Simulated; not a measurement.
# PdF5Cu, HSE06: a self-consistent calculation at fixed positions

Program: an electronic-structure code (development build), plane waves with its own PAW datasets. The cell is a known structure type with other elements put in, at an estimated volume. It was generated, and needn't be a real material.

## Input

Lengths are in Å, energies in eV and positions fractional. Keys for the starting density, mixing and convergence are left out.

```yaml
crystal:
  lattice:
    - [5.466333, 0.0, 0.0]
    - [0.031745, 4.916244, 0.0]
    - [-0.558087, -1.1032, 3.445232]
  atoms:
    - { symbol: Pd, position: [0.0, 0.0, 0.0] }
    - { symbol: F, position: [0.1389, 0.2717, 0.8031] }
    - { symbol: F, position: [0.8611, 0.7283, 0.1969] }
    - { symbol: F, position: [0.5, 0.5, 0.5] }
    - { symbol: F, position: [0.686, 0.1416, 0.8871] }
    - { symbol: F, position: [0.314, 0.8584, 0.1129] }
    - { symbol: Cu, position: [0.5, 0.5, 0.0] }
kpoints:
  mp_grid: { grid: [2, 3, 4], shift: [0, 0, 0] }
magnetization:
  spin_polarized: false
scf:
  occupations: { method: gaussian, width: 0.1616 }
hamiltonian:
  pseudopotentials: { kind: paw }
  xc: hse06
basis:
  ecutwfc: 420
```

## Result

The hybrid ran on the mesh above. Its free energy and density were then corrected to a 4×4×5 mesh, by adding the change that a PBE run showed between the two meshes.

- Free energy: -17634.5399 eV per cell, -2519.2200 eV per atom (its zero depends on the PAW datasets)
- Valence electrons: 72
- k-points at the start of the run: 14
- Spin: not polarised

Electrons near each atom are the smooth valence density's integral over a sphere (radii in Å: Pd 1.40, F 0.96, Cu 1.40). The spheres may overlap, only waves up to 11 Å⁻¹ are summed, and the values aren't ionic charges.

| Atom | Electrons |
|---|---|
| Pd 1 | 17.78 |
| F 2 | 6.73 |
| F 3 | 6.73 |
| F 4 | 6.75 |
| F 5 | 6.76 |
| F 6 | 6.76 |
| Cu 7 | 18.94 |

Long-wave Fourier components of the smooth valence density, as its integral over the cell times exp(-iG·r), in electrons:

| h k l | d, Å | Re | Im |
|---|---|---|---|
| 1 0 0 | 5.398 | -4.97 | 0.00 |
| 0 1 0 | 4.682 | -2.00 | 0.00 |
| 1 -1 0 | 3.613 | 30.6 | 0.00 |
| 1 1 0 | 3.465 | 29.0 | 0.00 |
| 0 0 1 | 3.445 | 34.4 | 0.00 |
| 0 1 -1 | 3.296 | -8.52 | 0.00 |
| 1 0 -1 | 3.137 | 0.44 | 0.00 |
| 1 1 -1 | 2.978 | 21.8 | 0.00 |
| 1 0 1 | 2.716 | 2.39 | 0.00 |
| 2 0 0 | 2.699 | 20.4 | 0.00 |
| 1 -1 1 | 2.672 | 4.74 | 0.00 |
| 0 1 1 | 2.442 | 19.1 | 0.00 |
| 2 -1 0 | 2.382 | 2.43 | 0.00 |
| 1 -1 -1 | 2.346 | 20.5 | 0.00 |

This state isn't known to be the ground state.
